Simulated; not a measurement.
# NbN, PBE: a self-consistent calculation at fixed positions

Program: an electronic-structure code (development build), plane waves with its own PAW datasets. The cell is a known structure type with other elements put in, at an estimated volume. It was generated, and needn't be a real material.

## Input

Lengths are in Å, energies in eV and positions fractional. Keys for the starting density, mixing and convergence are left out.

```yaml
crystal:
  lattice:
    - [0.0, 2.23796143, 2.23796143]
    - [2.23796143, 0.0, 2.23796143]
    - [2.23796143, 2.23796143, 0.0]
  atoms:
    - { symbol: Nb, position: [0.0, 0.0, 0.0], spin: 2.0 }
    - { symbol: "N", position: [0.5, 0.5, 0.5] }
kpoints:
  mp_grid: { grid: [7, 7, 7], shift: [0.0, 0.0, 0.0] }
magnetization:
  spin_polarized: true
scf:
  occupations: { method: fermi_dirac, width: 0.0924 }
hamiltonian:
  pseudopotentials: { kind: paw }
  xc: pbe
basis:
  ecutwfc: 420
```

## Result

- Free energy: -4938.2101 eV per cell, -2469.1050 eV per atom (its zero depends on the PAW datasets)
- Energy extrapolated to zero smearing: -4938.1956 eV per cell
- Valence electrons: 18
- k-points at the start of the run: 20
- Spin: collinear, with every site's spin moment under 0.01 μB

Electrons near each atom are the smooth valence density's integral over a sphere (radii in Å: Nb 1.40, N 1.02). The spheres may overlap, only waves up to 11 Å⁻¹ are summed, and the values aren't ionic charges.

| Atom | Electrons |
|---|---|
| Nb 1 | 11.58 |
| N 2 | 5.01 |

Long-wave Fourier components of the smooth valence density, as its integral over the cell times exp(-iG·r), in electrons:

| h k l | d, Å | Re | Im |
|---|---|---|---|
| 0 0 1 | 2.584 | 2.66 | 0.00 |
| 0 1 0 | 2.584 | 2.66 | 0.00 |
| 1 0 0 | 2.584 | 2.66 | 0.00 |
| 1 1 1 | 2.584 | 2.66 | 0.00 |
| 0 1 1 | 2.238 | 7.00 | 0.00 |
| 1 0 1 | 2.238 | 7.00 | 0.00 |
| 1 1 0 | 2.238 | 7.00 | 0.00 |
| 0 1 -1 | 1.583 | 3.33 | 0.00 |
| 1 0 -1 | 1.583 | 3.33 | 0.00 |
| 1 1 2 | 1.583 | 3.33 | 0.00 |
| 1 -1 0 | 1.583 | 3.33 | 0.00 |
| 1 2 1 | 1.583 | 3.33 | 0.00 |
| 2 1 1 | 1.583 | 3.33 | 0.00 |
| 0 1 2 | 1.349 | 0.48 | 0.00 |

This state isn't known to be the ground state.
